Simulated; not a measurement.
# Er3NSi, r2SCAN: a self-consistent calculation at fixed positions

Program: an electronic-structure code (development build), plane waves with its own PAW datasets. The cell is a known structure type with other elements put in, at an estimated volume. It was generated, and needn't be a real material.

## Input

Lengths are in Å, energies in eV and positions fractional. Keys for the starting density, mixing and convergence are left out.

```yaml
crystal:
  lattice:
    - [4.65446481, 0.0, 0.0]
    - [0.0, 4.65446481, 0.0]
    - [0.0, 0.0, 4.65446481]
  atoms:
    - { symbol: Er, position: [0.5, 0.5, 0.0] }
    - { symbol: Er, position: [0.0, 0.5, 0.5] }
    - { symbol: Er, position: [0.5, 0.0, 0.5] }
    - { symbol: "N", position: [0.5, 0.5, 0.5] }
    - { symbol: Si, position: [0.0, 0.0, 0.0] }
kpoints:
  mp_grid: { grid: [4, 4, 4], shift: [0.0, 0.0, 0.0] }
magnetization:
  spin_polarized: false
scf:
  occupations: { method: cold, width: 0.0137 }
hamiltonian:
  pseudopotentials: { kind: paw }
  xc: r2scan
basis:
  ecutwfc: 500
```

## Result

- Free energy: -37318.5463 eV per cell, -7463.7093 eV per atom (its zero depends on the PAW datasets)
- Energy extrapolated to zero smearing: -37318.5458 eV per cell
- Valence electrons: 75
- k-points at the start of the run: 36 (the crystal's symmetry wasn't imposed)
- Spin: not polarised

Electrons near each atom are the smooth valence density's integral over a sphere (radii in Å: Er 1.40, N 1.02, Si 1.40). The spheres may overlap, only waves up to 11 Å⁻¹ are summed, and the values aren't ionic charges.

| Atom | Electrons |
|---|---|
| Er 1 | 20.12 |
| Er 2 | 20.12 |
| Er 3 | 20.12 |
| N 4 | 5.00 |
| Si 5 | 3.12 |

Long-wave Fourier components of the smooth valence density, as its integral over the cell times exp(-iG·r), in electrons:

| h k l | d, Å | Re | Im |
|---|---|---|---|
| 0 0 1 | 4.654 | -19.9 | 0.00 |
| 0 1 0 | 4.654 | -19.9 | 0.00 |
| 1 0 0 | 4.654 | -19.9 | 0.00 |
| 0 1 1 | 3.291 | -10.1 | 0.00 |
| 0 1 -1 | 3.291 | -10.2 | 0.00 |
| 1 0 1 | 3.291 | -10.2 | 0.00 |
| 1 0 -1 | 3.291 | -10.1 | 0.00 |
| 1 1 0 | 3.291 | -10.2 | 0.00 |
| 1 -1 0 | 3.291 | -10.1 | 0.00 |
| 1 1 1 | 2.687 | 37.9 | 0.00 |
| 1 1 -1 | 2.687 | 37.9 | 0.00 |
| 1 -1 1 | 2.687 | 37.9 | 0.00 |
| 1 -1 -1 | 2.687 | 37.9 | 0.00 |
| 0 0 2 | 2.327 | 38.9 | 0.00 |

This state isn't known to be the ground state.
